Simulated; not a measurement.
# S4GeHgCu2, r2SCAN: a self-consistent calculation at fixed positions

Program: an electronic-structure code (development build), plane waves with its own PAW datasets. The cell is strained, with displaced atoms. It was generated, and needn't be a real material.

## Input

Lengths are in Å, energies in eV and positions fractional. Keys for the starting density, mixing and convergence are left out.

```yaml
crystal:
  lattice:
    - [-0.012025, 5.598158, 0.041266]
    - [5.600279, -0.012025, 0.008799]
    - [2.785675, 2.753427, -5.333731]
  atoms:
    - { symbol: S, position: [0.457517, 0.420855, 0.70651] }
    - { symbol: S, position: [0.572084, 0.106126, 0.308809] }
    - { symbol: S, position: [0.864162, 0.87131, 0.736701] }
    - { symbol: S, position: [0.160867, 0.594266, 0.256686] }
    - { symbol: Ge, position: [0.478155, 0.462191, 0.032918] }
    - { symbol: Hg, position: [0.03702, 0.024255, 0.955293] }
    - { symbol: Cu, position: [0.743751, 0.2774, 0.472149] }
    - { symbol: Cu, position: [0.249389, 0.763574, 0.483791] }
kpoints:
  mp_grid: { grid: [4, 4, 4], shift: [0.0, 0.5, 0.0] }
magnetization:
  spin_polarized: false
scf:
  occupations: { method: fermi_dirac, width: 0.1493 }
  lower_state_search: "off"
hamiltonian:
  pseudopotentials: { kind: paw }
  xc: r2scan
basis:
  ecutwfc: 500
```

## Result

- Free energy: -35018.6425 eV per cell, -4377.3303 eV per atom (its zero depends on the PAW datasets)
- Energy extrapolated to zero smearing: -35018.6280 eV per cell
- Valence electrons: 96
- k-points at the start of the run: 32
- Spin: not polarised

Electrons near each atom are the smooth valence density's integral over a sphere (radii in Å: S 1.32, Ge 1.40, Hg 1.40, Cu 1.40). The spheres may overlap, only waves up to 11 Å⁻¹ are summed, and the values aren't ionic charges.

| Atom | Electrons |
|---|---|
| S 1 | 5.43 |
| S 2 | 5.50 |
| S 3 | 5.33 |
| S 4 | 5.48 |
| Ge 5 | 13.07 |
| Hg 6 | 18.52 |
| Cu 7 | 18.81 |
| Cu 8 | 18.70 |

Long-wave Fourier components of the smooth valence density, as the integral over the cell of the density times exp(-iG·r), in electrons:

| h k l | d, Å | Re | Im |
|---|---|---|---|
| 0 0 1 | 5.358 | -9.63 | -2.37 |
| 1 0 0 | 4.992 | 0.80 | -5.07 |
| 0 1 0 | 4.970 | 2.42 | -4.25 |
| 0 1 1 | 4.957 | 3.29 | 2.71 |
| 1 0 1 | 4.932 | 4.67 | 1.61 |
| 1 -1 0 | 3.968 | -5.83 | -7.07 |
| 1 1 1 | 3.950 | -6.08 | 0.53 |
| 1 -1 -1 | 3.201 | 51.0 | -13.8 |
| 1 1 0 | 3.199 | 51.8 | 5.89 |
| 1 -1 1 | 3.176 | 51.9 | 19.2 |
| 1 1 2 | 3.161 | 50.8 | -4.13 |
| 1 0 -1 | 3.032 | 5.22 | -9.74 |
| 0 1 -1 | 3.016 | 5.55 | -9.11 |
| 0 1 2 | 3.007 | 4.46 | 7.84 |

This state isn't known to be the ground state.
